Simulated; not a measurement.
# B2Rb2Ga4K4, PBE with spin-orbit coupling: a self-consistent calculation at fixed positions

Program: an electronic-structure code (development build), plane waves with its own PAW datasets. The cell is a known structure type with other elements put in, at an estimated volume. It was generated, and needn't be a real material.

## Input

Lengths are in Å, energies in eV and positions fractional. Keys for the starting density, mixing and convergence are left out.

```yaml
crystal:
  lattice:
    - [0.0, 5.302768, 0.0]
    - [6.656892, -2.651384, 0.0]
    - [-0.06759, 2.651384, -10.992504]
  atoms:
    - { symbol: B, position: [0.5, 0.0, 0.0] }
    - { symbol: Rb, position: [0.29713, 0.46063, 0.86637] }
    - { symbol: Rb, position: [0.70287, 0.53937, 0.13363] }
    - { symbol: Ga, position: [0.46684, 0.30779, 0.37411] }
    - { symbol: Ga, position: [0.53316, 0.69221, 0.62589] }
    - { symbol: K, position: [0.01732, 0.8547, 0.82006] }
    - { symbol: K, position: [0.98268, 0.1453, 0.17994] }
    - { symbol: B, position: [0.5, 0.5, 0.5] }
    - { symbol: Ga, position: [0.33593, 0.76023, 0.08837] }
    - { symbol: Ga, position: [0.66407, 0.23977, 0.91163] }
    - { symbol: K, position: [0.17723, 0.7629, 0.40844] }
    - { symbol: K, position: [0.82277, 0.2371, 0.59156] }
kpoints:
  mp_grid: { grid: [4, 3, 2], shift: [0.0, 0.0, 0.5] }
magnetization:
  noncollinear: true
  spin_orbit: true
scf:
  occupations: { method: gaussian, width: 0.0522 }
hamiltonian:
  pseudopotentials: { kind: paw_fr }
  xc: pbe
basis:
  ecutwfc: 420
```

## Result

- Free energy: -28125.2881 eV per cell, -2343.7740 eV per atom (its zero depends on the PAW datasets)
- Energy extrapolated to zero smearing: -28125.2814 eV per cell
- Valence electrons: 112
- k-points at the start of the run: 12
- Spin: spinor wavefunctions, with every site's spin moment under 0.01 μB

Electrons near each atom are the smooth valence density's integral over a sphere (radii in Å: B 1.15, Rb 1.40, Ga 1.40, K 1.40). The spheres may overlap, only waves up to 11 Å⁻¹ are summed, and the values aren't ionic charges.

| Atom | Electrons |
|---|---|
| B 1 | 2.86 |
| Rb 2 | 7.55 |
| Rb 3 | 7.55 |
| Ga 4 | 12.16 |
| Ga 5 | 12.16 |
| K 6 | 7.83 |
| K 7 | 7.83 |
| B 8 | 2.89 |
| Ga 9 | 12.24 |
| Ga 10 | 12.24 |
| K 11 | 7.81 |
| K 12 | 7.81 |

Long-wave Fourier components of the smooth valence density, as its integral over the cell times exp(-iG·r), in electrons:

| h k l | d, Å | Re | Im |
|---|---|---|---|
| 0 0 1 | 10.992 | 7.84 | 0.00 |
| 0 1 0 | 6.657 | -10.7 | 0.00 |
| 0 1 -1 | 5.710 | 9.45 | 0.00 |
| 0 1 1 | 5.679 | 2.77 | 0.00 |
| 0 0 2 | 5.496 | 10.2 | 0.00 |
| 1 0 0 | 4.809 | -22.1 | 0.00 |
| 1 -1 1 | 4.809 | -22.1 | 0.00 |
| 1 0 1 | 4.805 | -6.06 | 0.00 |
| 1 -1 0 | 4.805 | -6.05 | 0.00 |
| 0 1 -2 | 4.251 | -25.0 | 0.00 |
| 0 1 2 | 4.226 | 19.5 | 0.00 |
| 1 0 -1 | 4.093 | 13.5 | 0.00 |
| 1 -1 2 | 4.093 | 13.5 | 0.00 |
| 1 0 2 | 4.084 | -3.77 | 0.00 |

This state isn't known to be the ground state.
